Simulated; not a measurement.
# Ca2Cl2F2, a composed functional: a self-consistent calculation at fixed positions

Program: an electronic-structure code (development build), plane waves with its own PAW datasets. The cell is strained, with displaced atoms. It was generated, and needn't be a real material.

## Input

Lengths are in Å, energies in eV and positions fractional. Keys for the starting density, mixing and convergence are left out.

```yaml
crystal:
  lattice:
    - [3.796714, -0.017009, 0.073785]
    - [-0.017009, 3.767634, 0.010574]
    - [0.12919, 0.018515, 6.542412]
  atoms:
    - { symbol: Ca, position: [0.226904, 0.229513, 0.184859] }
    - { symbol: Ca, position: [0.763246, 0.740595, 0.815874] }
    - { symbol: Cl, position: [0.239197, 0.232837, 0.639068] }
    - { symbol: Cl, position: [0.786282, 0.724662, 0.364723] }
    - { symbol: F, position: [0.785667, 0.239829, 0.000359] }
    - { symbol: F, position: [0.251377, 0.737201, 0.016882] }
kpoints:
  mp_grid: { grid: [5, 5, 3], shift: [0.0, 0.5, 0.5] }
magnetization:
  spin_polarized: false
scf:
  occupations: { method: fermi_dirac }
  lower_state_search: "off"
hamiltonian:
  pseudopotentials: { kind: paw }
  xc: { exchange: { rpw86: 0.56, b88: 0.44 }, correlation: lyp }
basis:
  ecutwfc: 420
```

## Result

- Free energy: -7484.3969 eV per cell, -1247.3995 eV per atom (its zero depends on the PAW datasets)
- Energy extrapolated to zero smearing: -7484.3969 eV per cell
- Valence electrons: 48
- k-points at the start of the run: 38
- Spin: not polarised

Electrons near each atom are the smooth valence density's integral over a sphere (radii in Å: Ca 1.40, Cl 1.28, F 0.96). The spheres may overlap, only waves up to 11 Å⁻¹ are summed, and the values aren't ionic charges.

| Atom | Electrons |
|---|---|
| Ca 1 | 8.70 |
| Ca 2 | 8.57 |
| Cl 3 | 6.32 |
| Cl 4 | 6.33 |
| F 5 | 6.80 |
| F 6 | 6.79 |

Long-wave Fourier components of the smooth valence density, as its integral over the cell times exp(-iG·r), in electrons:

| h k l | d, Å | Re | Im |
|---|---|---|---|
| 0 0 1 | 6.539 | 12.1 | -0.67 |
| 1 0 0 | 3.794 | 4.21 | -0.23 |
| 0 1 0 | 3.768 | 0.13 | 0.00 |
| 1 0 1 | 3.339 | -4.57 | -0.93 |
| 0 1 1 | 3.273 | -4.13 | -0.24 |
| 0 0 2 | 3.269 | 1.93 | -1.17 |
| 0 1 -1 | 3.256 | 4.55 | 0.11 |
| 1 0 -1 | 3.227 | 6.54 | 0.71 |
| 1 -1 0 | 2.686 | 5.81 | 0.04 |
| 1 1 0 | 2.661 | -5.56 | -2.02 |
| 1 0 2 | 2.526 | -13.1 | 0.37 |
| 1 -1 1 | 2.505 | -9.06 | 2.99 |
| 1 1 1 | 2.493 | 8.62 | -1.43 |
| 0 1 2 | 2.477 | -11.2 | -1.21 |

This state isn't known to be the ground state.
